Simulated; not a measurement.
# Mn10C4O, r2SCAN: a self-consistent calculation at fixed positions

Program: an electronic-structure code (development build), plane waves with its own PAW datasets. The cell is a crystal's, with a point defect. It was generated, and needn't be a real material.

## Input

Lengths are in Å, energies in eV and positions fractional. Keys for the starting density, mixing and convergence are left out.

```yaml
crystal:
  lattice:
    - [0.044804, 4.679138, -0.026643]
    - [5.955084, -2.282556, 0.011696]
    - [0.70257, 0.036028, -5.183911]
  atoms:
    - { symbol: Mn, position: [0.198918, 0.191804, 0.567418] }
    - { symbol: Mn, position: [0.969088, 0.793778, 0.933778] }
    - { symbol: Mn, position: [0.807642, 0.778168, 0.440206] }
    - { symbol: Mn, position: [0.010392, 0.199432, 0.071994] }
    - { symbol: Mn, position: [0.822588, 0.433445, 0.700367] }
    - { symbol: Mn, position: [0.384911, 0.525259, 0.788085] }
    - { symbol: Mn, position: [0.196097, 0.564707, 0.304807] }
    - { symbol: Mn, position: [0.629131, 0.454537, 0.197814] }
    - { symbol: Mn, position: [0.609712, 0.998848, 0.76652] }
    - { symbol: Mn, position: [0.414889, 0.002095, 0.263538] }
    - { symbol: C, position: [0.408311, 0.237023, 0.923232] }
    - { symbol: C, position: [0.192288, 0.790971, 0.582688] }
    - { symbol: C, position: [0.557317, 0.755204, 0.10324] }
    - { symbol: C, position: [0.81562, 0.237705, 0.442594] }
    - { symbol: O, position: [0.939209, 0.455651, 0.00033] }
kpoints:
  mp_grid: { grid: [4, 3, 4], shift: [0.0, 0.5, 0.0] }
magnetization:
  spin_polarized: false
scf:
  occupations: { method: fermi_dirac }
  lower_state_search: "off"
hamiltonian:
  pseudopotentials: { kind: paw }
  xc: r2scan
basis:
  ecutwfc: 500
```

## Result

- Free energy: -40605.5071 eV per cell, -2707.0338 eV per atom (its zero depends on the PAW datasets)
- Energy extrapolated to zero smearing: -40605.1777 eV per cell
- Valence electrons: 172
- k-points at the start of the run: 26
- Spin: not polarised

Electrons near each atom are the smooth valence density's integral over a sphere (radii in Å: Mn 1.40, C 1.06, O 0.95). The spheres may overlap, only waves up to 11 Å⁻¹ are summed, and the values aren't ionic charges.

| Atom | Electrons |
|---|---|
| Mn 1 | 14.93 |
| Mn 2 | 15.01 |
| Mn 3 | 15.04 |
| Mn 4 | 15.53 |
| Mn 5 | 16.16 |
| Mn 6 | 15.22 |
| Mn 7 | 15.34 |
| Mn 8 | 15.79 |
| Mn 9 | 14.93 |
| Mn 10 | 15.01 |
| C 11 | 3.97 |
| C 12 | 3.84 |
| C 13 | 3.94 |
| C 14 | 3.88 |
| O 15 | 6.09 |

Long-wave Fourier components of the smooth valence density, as its integral over the cell times exp(-iG·r), in electrons:

| h k l | d, Å | Re | Im |
|---|---|---|---|
| 0 1 0 | 5.922 | -12.6 | -2.64 |
| 0 0 1 | 5.184 | 3.59 | 0.57 |
| 1 0 0 | 4.377 | 5.89 | 4.49 |
| 1 -1 0 | 4.325 | 2.72 | -1.86 |
| 0 1 1 | 4.189 | -0.09 | -2.25 |
| 0 1 -1 | 3.664 | -7.45 | -2.76 |
| 1 0 1 | 3.448 | -2.83 | 6.42 |
| 1 -1 -1 | 3.386 | 2.14 | -0.97 |
| 1 -1 1 | 3.260 | -6.78 | 4.30 |
| 1 0 -1 | 3.249 | 11.5 | 3.41 |
| 1 1 0 | 3.044 | -13.8 | -2.78 |
| 1 -2 0 | 2.992 | -10.6 | -1.07 |
| 0 2 0 | 2.961 | 13.5 | 1.22 |
| 1 1 1 | 2.762 | 5.30 | -0.95 |

This state isn't known to be the ground state.
